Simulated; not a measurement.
# Mn2N6C6Na2Co, PBE: a self-consistent calculation at fixed positions

Program: an electronic-structure code (development build), plane waves with its own PAW datasets. The cell is a crystal's, with a point defect. It was generated, and needn't be a real material.

## Input

Lengths are in Å, energies in eV and positions fractional. Keys for the starting density, mixing and convergence are left out.

```yaml
crystal:
  lattice:
    - [6.713249, -0.009357, -0.020417]
    - [-3.364728, 5.844469, 0.00997]
    - [-3.379134, 1.951008, 6.553419]
  atoms:
    - { symbol: Mn, position: [0.008387, 0.996136, 0.008622] }
    - { symbol: Mn, position: [0.49872, 0.496728, 0.504638] }
    - { symbol: "N", position: [0.456084, 0.280017, 0.306473] }
    - { symbol: "N", position: [0.724991, 0.851568, 0.316214] }
    - { symbol: "N", position: [0.161925, 0.580003, 0.315912] }
    - { symbol: "N", position: [0.569255, 0.728513, 0.690978] }
    - { symbol: "N", position: [0.287137, 0.15305, 0.694585] }
    - { symbol: "N", position: [0.840358, 0.437398, 0.68255] }
    - { symbol: C, position: [0.290483, 0.186122, 0.176418] }
    - { symbol: C, position: [0.811301, 0.936173, 0.18389] }
    - { symbol: C, position: [0.092511, 0.724073, 0.169431] }
    - { symbol: C, position: [0.695488, 0.819226, 0.821207] }
    - { symbol: C, position: [0.167813, 0.05887, 0.825982] }
    - { symbol: C, position: [0.932706, 0.294275, 0.820632] }
    - { symbol: Na, position: [0.199723, 0.82289, 0.573845] }
    - { symbol: Na, position: [0.819827, 0.206186, 0.413391] }
    - { symbol: Co, position: [0.291839, 0.612257, 0.055561] }
kpoints:
  mp_grid: { grid: [3, 3, 3], shift: [0.0, 0.5, 0.0] }
magnetization:
  spin_polarized: false
scf:
  occupations: { method: fermi_dirac }
  lower_state_search: "off"
hamiltonian:
  pseudopotentials: { kind: paw }
  xc: pbe
basis:
  ecutwfc: 420
```

## Result

- Free energy: -19698.9357 eV per cell, -1158.7609 eV per atom (its zero depends on the PAW datasets)
- Energy extrapolated to zero smearing: -19698.6361 eV per cell
- Valence electrons: 119
- k-points at the start of the run: 14
- Spin: not polarised

Electrons near each atom are the smooth valence density's integral over a sphere (radii in Å: Mn 1.40, N 1.02, C 1.06, Na 1.40, Co 1.39). The spheres may overlap, only waves up to 11 Å⁻¹ are summed, and the values aren't ionic charges.

| Atom | Electrons |
|---|---|
| Mn 1 | 15.77 |
| Mn 2 | 14.02 |
| N 3 | 5.21 |
| N 4 | 5.33 |
| N 5 | 5.28 |
| N 6 | 5.34 |
| N 7 | 5.05 |
| N 8 | 5.16 |
| C 9 | 4.42 |
| C 10 | 4.56 |
| C 11 | 4.56 |
| C 12 | 4.58 |
| C 13 | 4.15 |
| C 14 | 4.29 |
| Na 15 | 8.22 |
| Na 16 | 8.21 |
| Co 17 | 15.89 |

Long-wave Fourier components of the smooth valence density, as its integral over the cell times exp(-iG·r), in electrons:

| h k l | d, Å | Re | Im |
|---|---|---|---|
| 0 0 1 | 6.543 | -0.52 | -6.17 |
| 0 1 0 | 5.598 | -2.58 | 9.95 |
| 1 -1 -1 | 5.594 | -2.89 | 9.68 |
| 1 0 0 | 5.566 | 3.46 | -15.6 |
| 0 1 1 | 5.018 | 16.0 | 12.5 |
| 1 0 -1 | 5.013 | 24.6 | -14.5 |
| 1 -1 0 | 4.999 | 16.3 | 11.8 |
| 1 -1 -2 | 3.763 | 14.0 | 6.25 |
| 0 1 -1 | 3.757 | 12.7 | 5.95 |
| 1 0 1 | 3.740 | 17.1 | -13.4 |
| 1 -2 -1 | 3.372 | 34.4 | -0.41 |
| 1 1 0 | 3.364 | 34.5 | 5.69 |
| 2 -1 -1 | 3.357 | 31.9 | 4.71 |
| 0 0 2 | 3.272 | 14.9 | -9.45 |

This state isn't known to be the ground state.
